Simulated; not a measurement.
# Mn2Al2O8, PBEsol: a self-consistent calculation at fixed positions

Program: an electronic-structure code (development build), plane waves with its own PAW datasets. The cell is a known structure type with other elements put in, then strained and with its atoms displaced. It was generated, and needn't be a real material.

## Input

Lengths are in Å, energies in eV and positions fractional. Keys for the starting density, mixing and convergence are left out.

```yaml
crystal:
  lattice:
    - [-3.191724, 3.276326, 3.205039]
    - [3.305758, -3.173201, 3.210633]
    - [3.166957, 3.149628, -3.09834]
  atoms:
    - { symbol: Mn, position: [0.488731, 0.511154, 0.996083] }
    - { symbol: Mn, position: [0.013981, 0.493795, 0.506378] }
    - { symbol: Al, position: [0.248785, 0.982187, 0.231069] }
    - { symbol: Al, position: [0.748138, 0.998337, 0.75958] }
    - { symbol: O, position: [0.259082, 0.316272, 0.533851] }
    - { symbol: O, position: [0.261208, 0.738019, 0.956524] }
    - { symbol: O, position: [0.707149, 0.264339, 0.040445] }
    - { symbol: O, position: [0.731649, 0.708192, 0.477065] }
    - { symbol: O, position: [0.184228, 0.21046, 0.004853] }
    - { symbol: O, position: [0.714447, 0.184753, 0.538397] }
    - { symbol: O, position: [0.830186, 0.827285, 0.018833] }
    - { symbol: O, position: [0.305916, 0.819932, 0.51971] }
kpoints:
  mp_grid: { grid: [4, 4, 4], shift: [0.0, 0.5, 0.5] }
magnetization:
  spin_polarized: false
scf:
  occupations: { method: gaussian, width: 0.0416 }
  lower_state_search: "off"
hamiltonian:
  pseudopotentials: { kind: paw }
  xc: pbesol
basis:
  ecutwfc: 420
```

## Result

- Free energy: -13270.2776 eV per cell, -1105.8565 eV per atom (its zero depends on the PAW datasets)
- Energy extrapolated to zero smearing: -13270.2694 eV per cell
- Valence electrons: 84
- k-points at the start of the run: 32
- Spin: not polarised

Electrons near each atom are the smooth valence density's integral over a sphere (radii in Å: Mn 1.40, Al 1.40, O 0.95). The spheres may overlap, only waves up to 11 Å⁻¹ are summed, and the values aren't ionic charges.

| Atom | Electrons |
|---|---|
| Mn 1 | 14.45 |
| Mn 2 | 14.62 |
| Al 3 | 3.19 |
| Al 4 | 3.65 |
| O 5 | 5.51 |
| O 6 | 5.63 |
| O 7 | 5.50 |
| O 8 | 5.52 |
| O 9 | 5.55 |
| O 10 | 5.58 |
| O 11 | 5.60 |
| O 12 | 5.56 |

Long-wave Fourier components of the smooth valence density, as its integral over the cell times exp(-iG·r), in electrons:

| h k l | d, Å | Re | Im |
|---|---|---|---|
| 0 1 0 | 4.636 | -18.2 | 0.36 |
| 1 0 0 | 4.614 | -1.01 | -2.08 |
| 1 -1 0 | 4.577 | -0.12 | 4.60 |
| 0 0 1 | 4.539 | 0.21 | 2.42 |
| 1 0 -1 | 4.475 | -19.4 | -0.01 |
| 0 1 -1 | 4.465 | 2.17 | 1.00 |
| 1 -1 -1 | 3.235 | 24.0 | 0.82 |
| 1 -1 1 | 3.212 | 19.4 | -3.86 |
| 1 1 -1 | 3.205 | 26.5 | 0.20 |
| 1 1 0 | 2.679 | 1.51 | 2.05 |
| 0 1 1 | 2.673 | 1.70 | 0.00 |
| 1 0 1 | 2.662 | -10.6 | -0.65 |
| 1 -2 0 | 2.658 | -3.93 | -3.46 |
| 2 -1 0 | 2.646 | -8.80 | 0.95 |

This state isn't known to be the ground state.
